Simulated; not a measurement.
# Ba4Sb6, PBEsol: a self-consistent calculation at fixed positions

Program: an electronic-structure code (development build), plane waves with its own PAW datasets. The system is an isolated atom, molecule or cluster in a periodic box.

## Input

Lengths are in Å, energies in eV and positions fractional. Keys for the starting density, mixing and convergence are left out.

```yaml
crystal:
  lattice:
    - [16.210056, 0.0, 0.0]
    - [0.0, 18.904507, 0.0]
    - [0.0, 0.0, 17.983209]
  atoms:
    - { symbol: Ba, position: [0.500697583, 0.533252806, 0.501264766] }
    - { symbol: Sb, position: [0.371415328, 0.660907444, 0.437394727] }
    - { symbol: Sb, position: [0.627721659, 0.407091287, 0.562067115] }
    - { symbol: Sb, position: [0.351699449, 0.49253993, 0.62317109] }
    - { symbol: Sb, position: [0.599007874, 0.642331487, 0.618995837] }
    - { symbol: Sb, position: [0.648300551, 0.573692989, 0.378050277] }
    - { symbol: Sb, position: [0.399519328, 0.427523145, 0.38630906] }
    - { symbol: Ba, position: [0.529238075, 0.301571886, 0.440928846] }
    - { symbol: Ba, position: [0.524875882, 0.698428114, 0.317021729] }
    - { symbol: Ba, position: [0.478386598, 0.369830329, 0.682978271] }
kpoints:
  mp_grid: { grid: [1, 1, 1], shift: [0.0, 0.0, 0.0] }
magnetization:
  spin_polarized: false
scf:
  occupations: { method: fermi_dirac }
  lower_state_search: "off"
hamiltonian:
  pseudopotentials: { kind: paw }
  xc: pbesol
basis:
  ecutwfc: 420
```

## Result

- Free energy: -61889.3343 eV per cell, -6188.9334 eV per atom (its zero depends on the PAW datasets)
- Energy extrapolated to zero smearing: -61888.9568 eV per cell
- Valence electrons: 130
- k-points at the start of the run: 1
- Spin: not polarised

Electrons near each atom are the smooth valence density's integral over a sphere (radii in Å: Ba 1.40, Sb 1.40). The spheres may overlap, only waves up to 11 Å⁻¹ are summed, and the values aren't ionic charges.

| Atom | Electrons |
|---|---|
| Ba 1 | 7.42 |
| Sb 2 | 12.93 |
| Sb 3 | 13.03 |
| Sb 4 | 12.95 |
| Sb 5 | 12.84 |
| Sb 6 | 12.96 |
| Sb 7 | 12.95 |
| Ba 8 | 7.35 |
| Ba 9 | 7.35 |
| Ba 10 | 7.36 |

Long-wave Fourier components of the smooth valence density, as its integral over the cell times exp(-iG·r), in electrons:

| h k l | d, Å | Re | Im |
|---|---|---|---|
| 0 1 0 | 18.904 | -93.5 | 10.6 |
| 0 0 1 | 17.983 | -97.3 | -2.81 |
| 1 0 0 | 16.210 | -98.9 | 1.71 |
| 0 1 1 | 13.030 | 82.3 | -8.83 |
| 0 1 -1 | 13.030 | 59.4 | -4.15 |
| 1 1 0 | 12.306 | 67.1 | -5.70 |
| 1 -1 0 | 12.306 | 71.1 | 6.23 |
| 1 0 1 | 12.040 | 73.0 | 1.24 |
| 1 0 -1 | 12.040 | 73.7 | -4.03 |
| 1 1 1 | 10.156 | -65.9 | 5.37 |
| 1 1 -1 | 10.156 | -43.2 | 1.82 |
| 1 -1 1 | 10.156 | -43.9 | -0.65 |
| 1 -1 -1 | 10.156 | -56.1 | -4.30 |
| 0 2 0 | 9.452 | 22.0 | -7.13 |

This state isn't known to be the ground state.
